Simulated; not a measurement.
# SrSn2Ag2, ωPBEh: a self-consistent calculation at fixed positions

Program: an electronic-structure code (development build), plane waves with its own PAW datasets. The cell is strained, with displaced atoms. It was generated, and needn't be a real material.

## Input

Lengths are in Å, energies in eV and positions fractional. Keys for the starting density, mixing and convergence are left out.

```yaml
crystal:
  lattice:
    - [-0.028456, 4.76615, 0.033558]
    - [4.747393, -0.028456, -0.007423]
    - [2.36879, 2.326701, -5.883147]
  atoms:
    - { symbol: Sr, position: [0.001946, 0.027677, 0.999918] }
    - { symbol: Sn, position: [0.402473, 0.400878, 0.235563] }
    - { symbol: Sn, position: [0.516182, 0.620484, 0.776639] }
    - { symbol: Ag, position: [0.747479, 0.280799, 0.420919] }
    - { symbol: Ag, position: [0.229993, 0.744499, 0.529863] }
kpoints:
  mp_grid: { grid: [2, 3, 2], shift: [0, 0, 0] }
magnetization:
  spin_polarized: false
scf:
  occupations: { method: fermi_dirac, width: 0.032 }
hamiltonian:
  pseudopotentials: { kind: paw }
  xc: wpbeh
basis:
  ecutwfc: 420
```

## Result

The hybrid ran on the mesh above. Its free energy and density were then corrected to a 4×4×3 mesh, by adding the change that a PBE run showed between the two meshes.

- Free energy: -30779.2352 eV per cell, -6155.8470 eV per atom (its zero depends on the PAW datasets)
- Valence electrons: 76
- k-points at the start of the run: 8
- Spin: not polarised

Electrons near each atom are the smooth valence density's integral over a sphere (radii in Å: Sr 1.40, Sn 1.40, Ag 1.40). The spheres may overlap, only waves up to 11 Å⁻¹ are summed, and the values aren't ionic charges.

| Atom | Electrons |
|---|---|
| Sr 1 | 7.98 |
| Sn 2 | 12.46 |
| Sn 3 | 12.37 |
| Ag 4 | 18.20 |
| Ag 5 | 18.15 |

Long-wave Fourier components of the smooth valence density, as its integral over the cell times exp(-iG·r), in electrons:

| h k l | d, Å | Re | Im |
|---|---|---|---|
| 0 0 1 | 5.896 | -20.7 | -5.04 |
| 1 0 0 | 4.440 | -11.0 | -5.01 |
| 0 1 1 | 4.408 | -16.0 | -0.03 |
| 0 1 0 | 4.399 | -13.4 | 0.23 |
| 1 0 1 | 4.397 | 5.46 | -0.25 |
| 1 -1 0 | 3.384 | -5.85 | 2.11 |
| 1 1 1 | 3.343 | -5.27 | -2.40 |
| 1 0 -1 | 3.054 | -1.67 | 1.85 |
| 0 1 2 | 3.032 | 27.5 | 1.00 |
| 0 1 -1 | 3.023 | 24.2 | -3.68 |
| 1 0 2 | 3.011 | 3.79 | -3.26 |
| 1 -1 -1 | 2.950 | 35.1 | 3.14 |
| 0 0 2 | 2.948 | 7.35 | 7.05 |
| 1 -1 1 | 2.919 | 23.0 | 6.64 |

This state isn't known to be the ground state.
